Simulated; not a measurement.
# Os4Tm2, LDA with spin-orbit coupling: a self-consistent calculation at fixed positions

Program: an electronic-structure code (development build), plane waves with its own PAW datasets. The cell is a known structure type with other elements put in, at an estimated volume. It was generated, and needn't be a real material.

## Input

Lengths are in Å, energies in eV and positions fractional. Keys for the starting density, mixing and convergence are left out.

```yaml
crystal:
  lattice:
    - [0.0, 3.706122, 3.706122]
    - [3.706122, 0.0, 3.706122]
    - [3.706122, 3.706122, 0.0]
  atoms:
    - { symbol: Os, position: [0.625, 0.625, 0.625], spin: 2, spin_axis: [0.70711, 0.70711, 0.0] }
    - { symbol: Os, position: [0.125, 0.625, 0.625], spin: -2, spin_axis: [0.70711, 0.70711, 0.0] }
    - { symbol: Os, position: [0.625, 0.625, 0.125], spin: 2, spin_axis: [0.70711, 0.70711, 0.0] }
    - { symbol: Os, position: [0.625, 0.125, 0.625], spin: -2, spin_axis: [0.70711, 0.70711, 0.0] }
    - { symbol: Tm, position: [0.0, 0.0, 0.0], spin: 2, spin_axis: [0.70711, 0.70711, 0.0] }
    - { symbol: Tm, position: [0.25, 0.25, 0.25], spin: -2, spin_axis: [0.70711, 0.70711, 0.0] }
kpoints:
  mp_grid: { grid: [4, 4, 4], shift: [0.0, 0.0, 0.0] }
magnetization:
  noncollinear: true
  spin_orbit: true
scf:
  occupations: { method: fermi_dirac, width: 0.0184 }
hamiltonian:
  pseudopotentials: { kind: paw_fr }
  xc: lda
basis:
  ecutwfc: 420
```

## Result

- Free energy: -69981.3977 eV per cell, -11663.5663 eV per atom (its zero depends on the PAW datasets)
- Energy extrapolated to zero smearing: -69981.3856 eV per cell
- Valence electrons: 110
- k-points at the start of the run: 26
- Spin: spinor wavefunctions
- Total spin moment of the cell: about (0.0, 0.0, 0.0) μB

Electrons near each atom are the smooth valence density's integral over a sphere (radii in Å: Os 1.40, Tm 1.40). The spheres may overlap, only waves up to 11 Å⁻¹ are summed, and the values aren't ionic charges. The spin moments are the program's own, under a smooth weight round each atom that overlaps its neighbours', so an atom can show some of a neighbour's spin and they needn't add up to the total.

| Atom | Electrons | Spin moment (x, y, z), μB |
|---|---|---|
| Os 1 | 15.15 | 0.00, 0.00, 0.00 |
| Os 2 | 15.15 | 0.00, 0.00, 0.00 |
| Os 3 | 15.15 | 0.00, 0.00, 0.00 |
| Os 4 | 15.15 | 0.00, 0.00, 0.00 |
| Tm 5 | 21.07 | 0.85, 0.85, 0.00 |
| Tm 6 | 21.07 | -0.85, -0.85, 0.00 |

Long-wave Fourier components of the smooth valence density, as the integral over the cell of the density times exp(-iG·r), in electrons:

| h k l | d, Å | Re | Im |
|---|---|---|---|
| 0 0 1 | 4.279 | 1.75 | -1.75 |
| 0 1 0 | 4.279 | 1.75 | -1.75 |
| 1 0 0 | 4.279 | 1.75 | -1.75 |
| 1 1 1 | 4.279 | 1.75 | 1.75 |
| 0 1 -1 | 2.621 | 28.7 | 0.00 |
| 1 0 -1 | 2.621 | 28.7 | 0.00 |
| 1 1 2 | 2.621 | 28.7 | 0.00 |
| 1 2 1 | 2.621 | 28.7 | 0.00 |
| 1 -1 0 | 2.621 | 28.7 | 0.00 |
| 2 1 1 | 2.621 | 28.7 | 0.00 |
| 0 1 2 | 2.235 | 21.5 | 21.5 |
| 0 2 1 | 2.235 | 21.5 | 21.5 |
| 1 0 2 | 2.235 | 21.5 | 21.5 |
| 1 2 2 | 2.235 | 21.5 | -21.5 |

This state isn't known to be the ground state. An open f shell has many self-consistent states, and a run often ends in a higher one.
